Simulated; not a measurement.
# Lu2B2Au2, r2SCAN with spin-orbit coupling: a self-consistent calculation at fixed positions

Program: an electronic-structure code (development build), plane waves with its own PAW datasets. The cell is a known structure type with other elements put in, then strained and with its atoms displaced. It was generated, and needn't be a real material.

## Input

Lengths are in Å, energies in eV and positions fractional. Keys for the starting density, mixing and convergence are left out.

```yaml
crystal:
  lattice:
    - [1.993746, 3.462636, -0.000832]
    - [-1.992519, 3.461928, -0.000569]
    - [-0.000441, -0.001355, 6.696899]
  atoms:
    - { symbol: Lu, position: [0.971283, 0.032504, 0.003117] }
    - { symbol: Lu, position: [0.00391, 0.005924, 0.503758] }
    - { symbol: B, position: [0.335818, 0.342969, 0.280909] }
    - { symbol: B, position: [0.333589, 0.31937, 0.701012] }
    - { symbol: Au, position: [0.65769, 0.676249, 0.216529] }
    - { symbol: Au, position: [0.6571, 0.668886, 0.772875] }
kpoints:
  mp_grid: { grid: [5, 5, 3], shift: [0.5, 0.5, 0.5] }
magnetization:
  noncollinear: true
  spin_orbit: true
scf:
  occupations: { method: methfessel_paxton, width: 0.0554 }
hamiltonian:
  pseudopotentials: { kind: paw_fr }
  xc: r2scan
basis:
  ecutwfc: 500
```

## Result

- Free energy: -56029.7491 eV per cell, -9338.2915 eV per atom (its zero depends on the PAW datasets)
- Energy extrapolated to zero smearing: -56029.7491 eV per cell
- Valence electrons: 94
- k-points at the start of the run: 38
- Spin: spinor wavefunctions, with every site's spin moment under 0.01 μB

Electrons near each atom are the smooth valence density's integral over a sphere (radii in Å: Lu 1.40, B 1.15, Au 1.40). The spheres may overlap, only waves up to 11 Å⁻¹ are summed, and the values aren't ionic charges.

| Atom | Electrons |
|---|---|
| Lu 1 | 23.14 |
| Lu 2 | 22.99 |
| B 3 | 2.61 |
| B 4 | 2.62 |
| Au 5 | 18.30 |
| Au 6 | 18.27 |

Long-wave Fourier components of the smooth valence density, as its integral over the cell times exp(-iG·r), in electrons:

| h k l | d, Å | Re | Im |
|---|---|---|---|
| 0 0 1 | 6.697 | 4.72 | 0.22 |
| 1 1 0 | 3.462 | 22.8 | -21.7 |
| 1 0 0 | 3.455 | 20.7 | 21.9 |
| 0 1 0 | 3.454 | 22.8 | 15.7 |
| 0 0 2 | 3.348 | 9.80 | -3.52 |
| 1 1 -1 | 3.076 | -2.19 | -4.01 |
| 1 1 1 | 3.075 | -1.03 | -3.33 |
| 1 0 -1 | 3.071 | -2.16 | 7.74 |
| 1 0 1 | 3.070 | -2.24 | 7.73 |
| 0 1 -1 | 3.070 | -2.08 | 1.78 |
| 0 1 1 | 3.070 | -1.79 | 1.23 |
| 1 1 -2 | 2.407 | 39.4 | 13.0 |
| 1 1 2 | 2.406 | 37.7 | 12.1 |
| 1 0 -2 | 2.405 | 38.6 | -10.3 |

This state isn't known to be the ground state.
